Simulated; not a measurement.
# Br4Ag2As2, a composed functional: a self-consistent calculation at fixed positions

Program: an electronic-structure code (development build), plane waves with its own PAW datasets. The cell is a known structure type with other elements put in, at an estimated volume. It was generated, and needn't be a real material.

## Input

Lengths are in Å, energies in eV and positions fractional. Keys for the starting density, mixing and convergence are left out.

```yaml
crystal:
  lattice:
    - [4.758827, 3.984638, 0.0]
    - [4.758827, -3.984638, 0.0]
    - [0.0, 0.0, -6.052751]
  atoms:
    - { symbol: Br, position: [0.683, 0.963, 0.722] }
    - { symbol: Br, position: [0.317, 0.037, 0.222] }
    - { symbol: Br, position: [0.963, 0.683, 0.278] }
    - { symbol: Br, position: [0.037, 0.317, 0.778] }
    - { symbol: Ag, position: [0.5052, 0.5052, 0.0] }
    - { symbol: Ag, position: [0.4948, 0.4948, 0.5] }
    - { symbol: As, position: [0.2158, 0.7842, 0.75] }
    - { symbol: As, position: [0.7842, 0.2158, 0.25] }
kpoints:
  mp_grid: { grid: [3, 3, 3], shift: [0.5, 0.5, 0.0] }
magnetization:
  spin_polarized: false
scf:
  occupations: { method: fermi_dirac, width: 0.046 }
  lower_state_search: "off"
hamiltonian:
  pseudopotentials: { kind: paw }
  xc: { exchange: slater, correlation: lda }
basis:
  ecutwfc: 420
```

## Result

- Free energy: -35234.8083 eV per cell, -4404.3510 eV per atom (its zero depends on the PAW datasets)
- Energy extrapolated to zero smearing: -35234.7840 eV per cell
- Valence electrons: 96
- k-points at the start of the run: 8
- Spin: not polarised

Electrons near each atom are the smooth valence density's integral over a sphere (radii in Å: Br 1.40, Ag 1.40, As 1.40). The spheres may overlap, only waves up to 11 Å⁻¹ are summed, and the values aren't ionic charges.

| Atom | Electrons |
|---|---|
| Br 1 | 5.84 |
| Br 2 | 5.84 |
| Br 3 | 5.84 |
| Br 4 | 5.84 |
| Ag 5 | 17.85 |
| Ag 6 | 17.85 |
| As 7 | 13.41 |
| As 8 | 13.41 |

Long-wave Fourier components of the smooth valence density, as its integral over the cell times exp(-iG·r), in electrons:

| h k l | d, Å | Re | Im |
|---|---|---|---|
| 0 1 0 | 6.110 | -21.9 | 0.00 |
| 1 0 0 | 6.110 | -21.9 | 0.00 |
| 1 1 0 | 4.759 | 44.3 | 0.00 |
| 0 1 1 | 4.300 | -17.1 | -0.83 |
| 0 1 -1 | 4.300 | 17.1 | -0.83 |
| 1 0 1 | 4.300 | 17.1 | -0.83 |
| 1 0 -1 | 4.300 | -17.1 | -0.83 |
| 1 -1 0 | 3.985 | 5.65 | 0.00 |
| 1 1 1 | 3.741 | 0.00 | -4.02 |
| 1 1 -1 | 3.741 | 0.00 | -4.02 |
| 1 -1 1 | 3.328 | -4.25 | 0.00 |
| 1 -1 -1 | 3.328 | 4.25 | 0.00 |
| 0 2 0 | 3.055 | 8.65 | 0.00 |
| 2 0 0 | 3.055 | 8.65 | 0.00 |

This state isn't known to be the ground state.
